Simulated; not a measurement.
# Br4Mo4, PBE: a self-consistent calculation at fixed positions

Program: an electronic-structure code (development build), plane waves with its own PAW datasets. The cell is a known structure type with other elements put in, at an estimated volume. It was generated, and needn't be a real material.

## Input

Lengths are in Å, energies in eV and positions fractional. Keys for the starting density, mixing and convergence are left out.

```yaml
crystal:
  lattice:
    - [4.174629, 0.0, 0.0]
    - [0.0, 4.174629, 0.0]
    - [0.0, 0.0, 11.802849]
  atoms:
    - { symbol: Br, position: [0.25, 0.25, 0.157] }
    - { symbol: Br, position: [0.25, 0.25, 0.657] }
    - { symbol: Br, position: [0.75, 0.75, 0.343] }
    - { symbol: Br, position: [0.75, 0.75, 0.843] }
    - { symbol: Mo, position: [0.0, 0.0, 0.0] }
    - { symbol: Mo, position: [0.5, 0.0, 0.5] }
    - { symbol: Mo, position: [0.5, 0.5, 0.0] }
    - { symbol: Mo, position: [0.0, 0.5, 0.5] }
kpoints:
  mp_grid: { grid: [4, 4, 2], shift: [0.5, 0.5, 0.5] }
magnetization:
  spin_polarized: false
scf:
  occupations: { method: fermi_dirac }
  lower_state_search: "off"
hamiltonian:
  pseudopotentials: { kind: paw }
  xc: pbe
basis:
  ecutwfc: 420
```

## Result

- Free energy: -30949.0374 eV per cell, -3868.6297 eV per atom (its zero depends on the PAW datasets)
- Energy extrapolated to zero smearing: -30948.8778 eV per cell
- Valence electrons: 84
- k-points at the start of the run: 3
- Spin: not polarised

Electrons near each atom are the smooth valence density's integral over a sphere (radii in Å: Br 1.40, Mo 1.40). The spheres may overlap, only waves up to 11 Å⁻¹ are summed, and the values aren't ionic charges.

| Atom | Electrons |
|---|---|
| Br 1 | 6.33 |
| Br 2 | 6.33 |
| Br 3 | 6.33 |
| Br 4 | 6.33 |
| Mo 5 | 12.62 |
| Mo 6 | 12.62 |
| Mo 7 | 12.62 |
| Mo 8 | 12.62 |

Long-wave Fourier components of the smooth valence density, as its integral over the cell times exp(-iG·r), in electrons:

| h k l | d, Å | Re | Im |
|---|---|---|---|
| 0 0 2 | 5.901 | 38.5 | 0.00 |
| 0 1 2 | 3.408 | -12.7 | 0.00 |
| 0 1 -2 | 3.408 | 12.7 | 0.00 |
| 1 0 2 | 3.408 | -12.7 | 0.00 |
| 1 0 -2 | 3.408 | 12.7 | 0.00 |
| 1 1 0 | 2.952 | -10.9 | 0.00 |
| 1 -1 0 | 2.952 | 10.9 | 0.00 |
| 0 0 4 | 2.951 | 22.9 | 0.00 |
| 1 1 1 | 2.864 | 29.0 | 0.00 |
| 1 1 -1 | 2.864 | 29.0 | 0.00 |
| 1 -1 1 | 2.864 | 29.0 | 0.00 |
| 1 -1 -1 | 2.864 | 29.0 | 0.00 |
| 1 1 2 | 2.640 | 3.30 | 0.00 |
| 1 1 -2 | 2.640 | 3.30 | 0.00 |

This state isn't known to be the ground state.
